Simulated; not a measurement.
# Lu2P2O8, PBEsol: a self-consistent calculation at fixed positions

Program: an electronic-structure code (development build), plane waves with its own PAW datasets. The cell matches entry 9013516 of the Crystallography Open Database, at 1.002 times its volume per atom.

## Input

Lengths are in Å, energies in eV and positions fractional. Keys for the starting density, mixing and convergence are left out.

```yaml
crystal:
  lattice:
    - [-3.414324, 3.414324, 2.998246]
    - [3.414324, -3.414324, 2.998246]
    - [3.414324, 3.414324, -2.998246]
  atoms:
    - { symbol: Lu, position: [0.875, 0.125, 0.75] }
    - { symbol: Lu, position: [0.125, 0.875, 0.25] }
    - { symbol: P, position: [0.625, 0.375, 0.25] }
    - { symbol: P, position: [0.375, 0.625, 0.75] }
    - { symbol: O, position: [0.6427, 0.2167, 0.426] }
    - { symbol: O, position: [0.2167, 0.2907, 0.574] }
    - { symbol: O, position: [0.2907, 0.2167, 0.074] }
    - { symbol: O, position: [0.2167, 0.6427, 0.926] }
    - { symbol: O, position: [0.3573, 0.7833, 0.574] }
    - { symbol: O, position: [0.7833, 0.3573, 0.074] }
    - { symbol: O, position: [0.7093, 0.7833, 0.926] }
    - { symbol: O, position: [0.7833, 0.7093, 0.426] }
kpoints:
  mp_grid: { grid: [4, 4, 4], shift: [0.0, 0.0, 0.0] }
magnetization:
  spin_polarized: false
scf:
  occupations: { method: fermi_dirac, width: 0.0577 }
  lower_state_search: "off"
hamiltonian:
  pseudopotentials: { kind: paw }
  xc: pbesol
basis:
  ecutwfc: 420
```

## Result

- Free energy: -35206.0541 eV per cell, -2933.8378 eV per atom (its zero depends on the PAW datasets)
- Energy extrapolated to zero smearing: -35206.0541 eV per cell
- Valence electrons: 108
- k-points at the start of the run: 13
- Spin: not polarised

Electrons near each atom are the smooth valence density's integral over a sphere (radii in Å: Lu 1.40, P 1.39, O 0.95). The spheres may overlap, only waves up to 11 Å⁻¹ are summed, and the values aren't ionic charges.

| Atom | Electrons |
|---|---|
| Lu 1 | 22.93 |
| Lu 2 | 22.93 |
| P 3 | 9.98 |
| P 4 | 9.98 |
| O 5 | 5.92 |
| O 6 | 5.92 |
| O 7 | 5.92 |
| O 8 | 5.92 |
| O 9 | 5.92 |
| O 10 | 5.92 |
| O 11 | 5.92 |
| O 12 | 5.92 |

Long-wave Fourier components of the smooth valence density, as its integral over the cell times exp(-iG·r), in electrons:

| h k l | d, Å | Re | Im |
|---|---|---|---|
| 0 1 0 | 4.506 | 20.0 | 0.00 |
| 0 1 -1 | 4.506 | -20.0 | 0.00 |
| 1 0 0 | 4.506 | 20.0 | 0.00 |
| 1 0 -1 | 4.506 | 20.0 | 0.00 |
| 1 -1 1 | 3.414 | -48.4 | 0.00 |
| 1 -1 -1 | 3.414 | 48.4 | 0.00 |
| 0 1 1 | 2.721 | 11.8 | 0.00 |
| 0 1 -2 | 2.721 | -11.8 | 0.00 |
| 1 0 1 | 2.721 | -11.8 | 0.00 |
| 1 0 -2 | 2.721 | -11.8 | 0.00 |
| 1 -2 0 | 2.721 | -11.8 | 0.00 |
| 1 -2 1 | 2.721 | -11.8 | 0.00 |
| 2 -1 0 | 2.721 | -11.8 | 0.00 |
| 2 -1 -1 | 2.721 | 11.8 | 0.00 |

This state isn't known to be the ground state.
